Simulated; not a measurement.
# Ge2Ni2Pb, r2SCAN: a self-consistent calculation at fixed positions

Program: an electronic-structure code (development build), plane waves with its own PAW datasets. The cell is a known structure type with other elements put in, then strained and with its atoms displaced. It was generated, and needn't be a real material.

## Input

Lengths are in Å, energies in eV and positions fractional. Keys for the starting density, mixing and convergence are left out.

```yaml
crystal:
  lattice:
    - [-0.000937, 4.076713, 0.010819]
    - [4.080617, -0.000937, 0.012375]
    - [2.025113, 2.025013, -4.889235]
  atoms:
    - { symbol: Ge, position: [0.30566, 0.324749, 0.321144] }
    - { symbol: Ge, position: [0.658368, 0.623568, 0.724696] }
    - { symbol: Ni, position: [0.204022, 0.723196, 0.528956] }
    - { symbol: Ni, position: [0.763392, 0.246126, 0.493191] }
    - { symbol: Pb, position: [0.010401, 0.981206, 0.020282] }
kpoints:
  mp_grid: { grid: [5, 5, 4], shift: [0.5, 0.5, 0.5] }
magnetization:
  spin_polarized: false
scf:
  occupations: { method: cold, width: 0.054 }
  lower_state_search: "off"
hamiltonian:
  pseudopotentials: { kind: paw }
  xc: r2scan
basis:
  ecutwfc: 500
```

## Result

- Free energy: -32216.3211 eV per cell, -6443.2642 eV per atom (its zero depends on the PAW datasets)
- Energy extrapolated to zero smearing: -32216.3217 eV per cell
- Valence electrons: 78
- k-points at the start of the run: 50
- Spin: not polarised

Electrons near each atom are the smooth valence density's integral over a sphere (radii in Å: Ge 1.40, Ni 1.38, Pb 1.40). The spheres may overlap, only waves up to 11 Å⁻¹ are summed, and the values aren't ionic charges.

| Atom | Electrons |
|---|---|
| Ge 1 | 13.52 |
| Ge 2 | 13.40 |
| Ni 3 | 18.15 |
| Ni 4 | 18.14 |
| Pb 5 | 12.01 |

Long-wave Fourier components of the smooth valence density, as its integral over the cell times exp(-iG·r), in electrons:

| h k l | d, Å | Re | Im |
|---|---|---|---|
| 0 0 1 | 4.901 | -28.3 | 1.88 |
| 0 1 0 | 3.775 | -5.76 | -1.21 |
| 1 0 0 | 3.771 | 5.06 | -1.11 |
| 0 1 1 | 3.759 | -4.99 | -0.35 |
| 1 0 1 | 3.757 | -8.92 | -1.32 |
| 1 -1 0 | 2.885 | -0.97 | -2.39 |
| 1 1 1 | 2.883 | -0.69 | -1.50 |
| 0 1 -1 | 2.558 | 26.4 | 7.28 |
| 1 0 -1 | 2.556 | 15.6 | 3.51 |
| 0 1 2 | 2.543 | 26.3 | -3.07 |
| 1 0 2 | 2.543 | 20.0 | -4.57 |
| 1 1 0 | 2.494 | 21.8 | 2.88 |
| 1 -1 1 | 2.487 | 28.0 | -2.94 |
| 1 -1 -1 | 2.485 | 22.1 | 0.75 |

This state isn't known to be the ground state.
